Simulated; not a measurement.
# TbBi2BrO4, PBE: a self-consistent calculation at fixed positions

Program: an electronic-structure code (development build), plane waves with its own PAW datasets. The cell is a known structure type with other elements put in, then strained and with its atoms displaced. It was generated, and needn't be a real material.

## Input

Lengths are in Å, energies in eV and positions fractional. Keys for the starting density, mixing and convergence are left out.

```yaml
crystal:
  lattice:
    - [3.856597, -0.016636, 0.021536]
    - [-0.016636, 3.867428, 0.06737]
    - [0.049691, 0.155446, 8.707082]
  atoms:
    - { symbol: Tb, position: [0.990984, 0.989638, 0.020068] }
    - { symbol: Bi, position: [0.518961, 0.480341, 0.693154] }
    - { symbol: Bi, position: [0.48524, 0.453617, 0.311755] }
    - { symbol: Br, position: [0.045862, 0.973824, 0.498833] }
    - { symbol: O, position: [0.46368, 0.054997, 0.853657] }
    - { symbol: O, position: [0.96489, 0.480147, 0.856972] }
    - { symbol: O, position: [0.473321, 0.977438, 0.155531] }
    - { symbol: O, position: [0.963728, 0.438042, 0.165353] }
kpoints:
  mp_grid: { grid: [5, 5, 2], shift: [0.5, 0.5, 0.5] }
magnetization:
  spin_polarized: false
scf:
  occupations: { method: fermi_dirac }
  lower_state_search: "off"
hamiltonian:
  pseudopotentials: { kind: paw }
  xc: pbe
basis:
  ecutwfc: 420
```

## Result

- Free energy: -39787.4035 eV per cell, -4973.4254 eV per atom (its zero depends on the PAW datasets)
- Energy extrapolated to zero smearing: -39787.0605 eV per cell
- Valence electrons: 80
- k-points at the start of the run: 25
- Spin: not polarised

Electrons near each atom are the smooth valence density's integral over a sphere (radii in Å: Tb 1.40, Bi 1.40, Br 1.40, O 0.95). The spheres may overlap, only waves up to 11 Å⁻¹ are summed, and the values aren't ionic charges.

| Atom | Electrons |
|---|---|
| Tb 1 | 17.00 |
| Bi 2 | 12.72 |
| Bi 3 | 12.70 |
| Br 4 | 6.17 |
| O 5 | 5.62 |
| O 6 | 5.59 |
| O 7 | 5.66 |
| O 8 | 5.67 |

Long-wave Fourier components of the smooth valence density, as its integral over the cell times exp(-iG·r), in electrons:

| h k l | d, Å | Re | Im |
|---|---|---|---|
| 0 0 1 | 8.703 | 14.8 | -2.73 |
| 0 0 2 | 4.351 | -4.03 | -2.30 |
| 0 1 0 | 3.865 | -1.22 | -5.99 |
| 1 0 0 | 3.856 | -1.82 | 0.11 |
| 0 1 1 | 3.580 | 15.6 | -2.66 |
| 1 0 1 | 3.541 | 14.5 | -0.06 |
| 1 0 -1 | 3.511 | 17.2 | 3.75 |
| 0 1 -1 | 3.487 | 16.4 | 1.96 |
| 0 1 2 | 2.942 | 27.1 | 0.81 |
| 1 0 2 | 2.903 | 25.6 | -3.25 |
| 0 0 3 | 2.901 | 4.53 | -2.33 |
| 1 0 -2 | 2.870 | 22.4 | 2.35 |
| 0 1 -2 | 2.841 | 21.8 | 7.98 |
| 1 -1 0 | 2.742 | 10.7 | -6.38 |

This state isn't known to be the ground state.
